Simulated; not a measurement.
# BiAgCs2Br6, a composed functional: a self-consistent calculation at fixed positions

Program: an electronic-structure code (development build), plane waves with its own PAW datasets. The cell is a known structure type with other elements put in, at an estimated volume, with no exact symmetry. It was generated, and needn't be a real material.

## Input

Lengths are in Å, energies in eV and positions fractional. Keys for the starting density, mixing and convergence are left out.

```yaml
crystal:
  lattice:
    - [-0.02830465, 5.59831352, 5.61350917]
    - [5.58858442, -0.01469482, 5.59989934]
    - [5.57718718, 5.57330645, -0.00329857]
  atoms:
    - { symbol: Bi, position: [0.967038, 0.00425, 0.026216] }
    - { symbol: Ag, position: [0.508887, 0.494643, 0.488041] }
    - { symbol: Cs, position: [0.256517, 0.253652, 0.225915] }
    - { symbol: Cs, position: [0.747083, 0.747454, 0.727834] }
    - { symbol: Br, position: [0.245724, 0.763886, 0.244463] }
    - { symbol: Br, position: [0.269343, 0.742522, 0.7619] }
    - { symbol: Br, position: [0.717747, 0.239006, 0.765331] }
    - { symbol: Br, position: [0.74696, 0.254823, 0.229389] }
    - { symbol: Br, position: [0.249512, 0.24462, 0.739309] }
    - { symbol: Br, position: [0.759732, 0.73809, 0.243834] }
kpoints:
  mp_grid: { grid: [3, 3, 3], shift: [0.0, 0.0, 0.5] }
magnetization:
  spin_polarized: false
scf:
  occupations: { method: fermi_dirac, width: 0.0194 }
  lower_state_search: "off"
hamiltonian:
  pseudopotentials: { kind: paw }
  xc: { exchange: r2scan, correlation: pbesol }
basis:
  ecutwfc: 500
```

## Result

- Free energy: -48237.9043 eV per cell, -4823.7904 eV per atom (its zero depends on the PAW datasets)
- Energy extrapolated to zero smearing: -48237.9043 eV per cell
- Valence electrons: 94
- k-points at the start of the run: 14
- Spin: not polarised

Electrons near each atom are the smooth valence density's integral over a sphere (radii in Å: Bi 1.40, Ag 1.40, Cs 1.40, Br 1.40). The spheres may overlap, only waves up to 11 Å⁻¹ are summed, and the values aren't ionic charges.

| Atom | Electrons |
|---|---|
| Bi 1 | 12.65 |
| Ag 2 | 17.89 |
| Cs 3 | 6.68 |
| Cs 4 | 6.68 |
| Br 5 | 6.14 |
| Br 6 | 6.13 |
| Br 7 | 6.15 |
| Br 8 | 6.22 |
| Br 9 | 6.12 |
| Br 10 | 6.18 |

Long-wave Fourier components of the smooth valence density, as its integral over the cell times exp(-iG·r), in electrons:

| h k l | d, Å | Re | Im |
|---|---|---|---|
| 1 0 0 | 6.492 | -6.76 | 3.24 |
| 0 1 0 | 6.471 | -4.66 | -0.90 |
| 0 0 1 | 6.453 | -2.87 | -3.11 |
| 1 1 1 | 6.448 | -3.33 | -0.67 |
| 1 1 0 | 5.608 | 26.7 | 2.34 |
| 0 1 1 | 5.597 | 26.8 | -1.87 |
| 1 0 1 | 5.593 | 27.0 | -1.78 |
| 1 -1 0 | 3.970 | 25.0 | -0.37 |
| 1 0 -1 | 3.968 | 24.2 | 2.82 |
| 2 1 1 | 3.964 | 25.0 | 0.64 |
| 0 1 -1 | 3.957 | 25.0 | -0.97 |
| 1 2 1 | 3.956 | 25.0 | 1.81 |
| 1 1 2 | 3.942 | 24.7 | 3.57 |
| 2 1 0 | 3.387 | -7.71 | 4.07 |

This state isn't known to be the ground state.
